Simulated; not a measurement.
# Cs2Se6Y2Ni2, PBE: a self-consistent calculation at fixed positions

Program: an electronic-structure code (development build), plane waves with its own PAW datasets. The cell is a known structure type with other elements put in, then strained and with its atoms displaced. It was generated, and needn't be a real material.

## Input

Lengths are in Å, energies in eV and positions fractional. Keys for the starting density, mixing and convergence are left out.

```yaml
crystal:
  lattice:
    - [4.015368, 0.061167, -0.028276]
    - [1.890883, -7.612929, -0.172649]
    - [0.074623, -0.219075, -10.394501]
  atoms:
    - { symbol: Cs, position: [0.733939, 0.496071, 0.762415] }
    - { symbol: Cs, position: [0.226387, 0.466014, 0.263527] }
    - { symbol: Se, position: [0.421669, 0.20739, 0.958422] }
    - { symbol: Se, position: [0.633498, 0.743295, 0.450812] }
    - { symbol: Se, position: [0.616216, 0.74653, 0.055497] }
    - { symbol: Se, position: [0.40457, 0.207633, 0.55515] }
    - { symbol: "Y", position: [0.011955, 0.971972, 0.989592] }
    - { symbol: "Y", position: [0.028199, 0.002843, 0.486325] }
    - { symbol: Se, position: [0.03169, 0.882547, 0.754672] }
    - { symbol: Se, position: [0.93968, 0.128869, 0.255543] }
    - { symbol: Ni, position: [0.493948, 0.071426, 0.755748] }
    - { symbol: Ni, position: [0.505984, 0.928126, 0.265532] }
kpoints:
  mp_grid: { grid: [5, 3, 2], shift: [0.5, 0.0, 0.0] }
magnetization:
  spin_polarized: false
scf:
  occupations: { method: fermi_dirac }
  lower_state_search: "off"
hamiltonian:
  pseudopotentials: { kind: paw }
  xc: pbe
basis:
  ecutwfc: 420
```

## Result

- Free energy: -63545.1592 eV per cell, -5295.4299 eV per atom (its zero depends on the PAW datasets)
- Energy extrapolated to zero smearing: -63544.9480 eV per cell
- Valence electrons: 172
- k-points at the start of the run: 16
- Spin: not polarised

Electrons near each atom are the smooth valence density's integral over a sphere (radii in Å: Cs 1.40, Se 1.40, Y 1.40, Ni 1.38). The spheres may overlap, only waves up to 11 Å⁻¹ are summed, and the values aren't ionic charges.

| Atom | Electrons |
|---|---|
| Cs 1 | 6.72 |
| Cs 2 | 6.71 |
| Se 3 | 15.17 |
| Se 4 | 15.07 |
| Se 5 | 15.10 |
| Se 6 | 15.24 |
| Y 7 | 9.09 |
| Y 8 | 9.08 |
| Se 9 | 15.17 |
| Se 10 | 15.16 |
| Ni 11 | 17.66 |
| Ni 12 | 17.47 |

Long-wave Fourier components of the smooth valence density, as its integral over the cell times exp(-iG·r), in electrons:

| h k l | d, Å | Re | Im |
|---|---|---|---|
| 0 0 1 | 10.387 | -0.99 | -0.91 |
| 0 1 0 | 7.636 | 63.5 | 0.10 |
| 0 1 1 | 6.280 | 10.0 | 4.07 |
| 0 1 -1 | 6.032 | -11.3 | -2.12 |
| 0 0 2 | 5.193 | -10.4 | 7.73 |
| 0 1 2 | 4.381 | -18.5 | 8.11 |
| 0 1 -2 | 4.213 | -15.7 | -1.84 |
| 1 0 0 | 3.912 | -31.8 | 5.22 |
| 1 1 0 | 3.853 | -28.4 | -0.83 |
| 0 2 0 | 3.818 | -6.02 | -10.2 |
| 1 0 1 | 3.666 | 8.24 | -0.27 |
| 1 0 -1 | 3.656 | -9.91 | 2.20 |
| 1 1 1 | 3.642 | -23.5 | 4.11 |
| 0 2 1 | 3.633 | 2.15 | 5.44 |

This state isn't known to be the ground state.
